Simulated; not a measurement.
# TiSe6Zr, r2SCAN: a self-consistent calculation at fixed positions

Program: an electronic-structure code (development build), plane waves with its own PAW datasets. The cell is a known structure type with other elements put in, at an estimated volume. It was generated, and needn't be a real material.

## Input

Lengths are in Å, energies in eV and positions fractional. Keys for the starting density, mixing and convergence are left out.

```yaml
crystal:
  lattice:
    - [0.0, 5.076452, 5.076452]
    - [5.076452, 0.0, 5.076452]
    - [5.076452, 5.076452, 0.0]
  atoms:
    - { symbol: Ti, position: [0.5, 0.5, 0.5] }
    - { symbol: Se, position: [0.24318, 0.24318, 0.75682] }
    - { symbol: Se, position: [0.75682, 0.75682, 0.24318] }
    - { symbol: Se, position: [0.75682, 0.24318, 0.24318] }
    - { symbol: Se, position: [0.24318, 0.75682, 0.75682] }
    - { symbol: Se, position: [0.24318, 0.75682, 0.24318] }
    - { symbol: Se, position: [0.75682, 0.24318, 0.75682] }
    - { symbol: Zr, position: [0.0, 0.0, 0.0] }
kpoints:
  mp_grid: { grid: [3, 3, 3], shift: [0.0, 0.0, 0.0] }
magnetization:
  spin_polarized: false
scf:
  occupations: { method: tetrahedron }
  lower_state_search: "off"
hamiltonian:
  pseudopotentials: { kind: paw }
  xc: r2scan
basis:
  ecutwfc: 500
```

## Result

- Free energy: -39571.3624 eV per cell, -4946.4203 eV per atom (its zero depends on the PAW datasets)
- Valence electrons: 120
- k-points at the start of the run: 4
- Spin: not polarised

Electrons near each atom are the smooth valence density's integral over a sphere (radii in Å: Ti 1.40, Se 1.40, Zr 1.40). The spheres may overlap, only waves up to 11 Å⁻¹ are summed, and the values aren't ionic charges.

| Atom | Electrons |
|---|---|
| Ti 1 | 10.68 |
| Se 2 | 14.96 |
| Se 3 | 14.96 |
| Se 4 | 14.96 |
| Se 5 | 14.96 |
| Se 6 | 14.96 |
| Se 7 | 14.96 |
| Zr 8 | 10.44 |

Long-wave Fourier components of the smooth valence density, as its integral over the cell times exp(-iG·r), in electrons:

| h k l | d, Å | Re | Im |
|---|---|---|---|
| 0 0 1 | 5.862 | 3.15 | 0.00 |
| 0 1 0 | 5.862 | 3.15 | 0.00 |
| 1 0 0 | 5.862 | 3.15 | 0.00 |
| 1 1 1 | 5.862 | 3.15 | 0.00 |
| 0 1 1 | 5.077 | 46.1 | 0.00 |
| 1 0 1 | 5.077 | 46.1 | 0.00 |
| 1 1 0 | 5.077 | 46.1 | 0.00 |
| 0 1 -1 | 3.590 | -8.70 | 0.00 |
| 1 0 -1 | 3.590 | -8.70 | 0.00 |
| 1 1 2 | 3.590 | -8.70 | 0.00 |
| 1 2 1 | 3.590 | -8.70 | 0.00 |
| 1 -1 0 | 3.590 | -8.70 | 0.00 |
| 2 1 1 | 3.590 | -8.70 | 0.00 |
| 0 1 2 | 3.061 | -2.20 | 0.00 |

This state isn't known to be the ground state.
